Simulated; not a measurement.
# Tb2N2, r2SCAN +U: a self-consistent calculation at fixed positions

Program: an electronic-structure code (development build), plane waves with its own PAW datasets. The cell is a known structure type with other elements put in, at an estimated volume. It was generated, and needn't be a real material.

## Input

Lengths are in Å, energies in eV and positions fractional. Keys for the starting density, mixing and convergence are left out.

```yaml
crystal:
  lattice:
    - [4.85521592, 2.42760796, 2.42760796]
    - [2.42760796, 4.85521592, 2.42760796]
    - [2.42760796, 2.42760796, 4.85521592]
  atoms:
    - { symbol: Tb, position: [0.0, 0.0, 0.0], spin: 6.0 }
    - { symbol: Tb, position: [0.5, 0.5, 0.5], spin: 6.0 }
    - { symbol: "N", position: [0.25, 0.25, 0.25] }
    - { symbol: "N", position: [0.75, 0.75, 0.75] }
kpoints:
  mp_grid: { grid: [6, 6, 6], shift: [0.0, 0.0, 0.0] }
magnetization:
  spin_polarized: true
scf:
  occupations: { method: gaussian, width: 0.0118 }
hamiltonian:
  pseudopotentials: { kind: paw }
  xc: r2scan
  hubbard:
    projectors: all-electron-ortho-atomic
    sites: [{ species: Tb, l: f, u_eff: 6.69 }]
basis:
  ecutwfc: 500
```

## Result

- Free energy: -20690.4376 eV per cell, -5172.6094 eV per atom (its zero depends on the PAW datasets)
- Energy extrapolated to zero smearing: -20690.4376 eV per cell
- Valence electrons: 48
- k-points at the start of the run: 32
- Spin: collinear
- Total spin moment of the cell: about 12.0 μB

Electrons near each atom are the smooth valence density's integral over a sphere (radii in Å: Tb 1.40, N 1.02). The spheres may overlap, only waves up to 11 Å⁻¹ are summed, and the values aren't ionic charges. The spin moments are the program's own, from other spheres that don't overlap.

| Atom | Electrons | Spin moment, μB |
|---|---|---|
| Tb 1 | 16.90 | 5.98 |
| Tb 2 | 16.90 | 5.98 |
| N 3 | 4.92 | -0.13 |
| N 4 | 4.92 | -0.13 |

Long-wave Fourier components of the smooth valence density, as its integral over the cell times exp(-iG·r), in electrons:

| h k l | d, Å | Re | Im |
|---|---|---|---|
| 0 1 1 | 2.803 | 15.2 | 0.00 |
| 1 0 1 | 2.803 | 15.2 | 0.00 |
| 1 1 0 | 2.803 | 15.2 | 0.00 |
| 2 2 2 | 2.803 | 15.2 | 0.00 |
| 1 1 2 | 2.428 | 24.8 | 0.00 |
| 2 1 1 | 2.428 | 24.8 | 0.00 |
| 1 2 1 | 2.428 | 24.8 | 0.00 |
| 2 3 3 | 1.717 | 14.9 | 0.00 |
| 3 2 3 | 1.717 | 14.9 | 0.00 |
| 0 1 -1 | 1.717 | 14.8 | 0.00 |
| 1 0 -1 | 1.717 | 14.8 | 0.00 |
| 1 -1 0 | 1.717 | 14.8 | 0.00 |
| 3 3 2 | 1.717 | 14.9 | 0.00 |
| 0 0 2 | 1.464 | 6.93 | 0.00 |

This state isn't known to be the ground state. An open f shell has many self-consistent states, and a run often ends in a higher one.
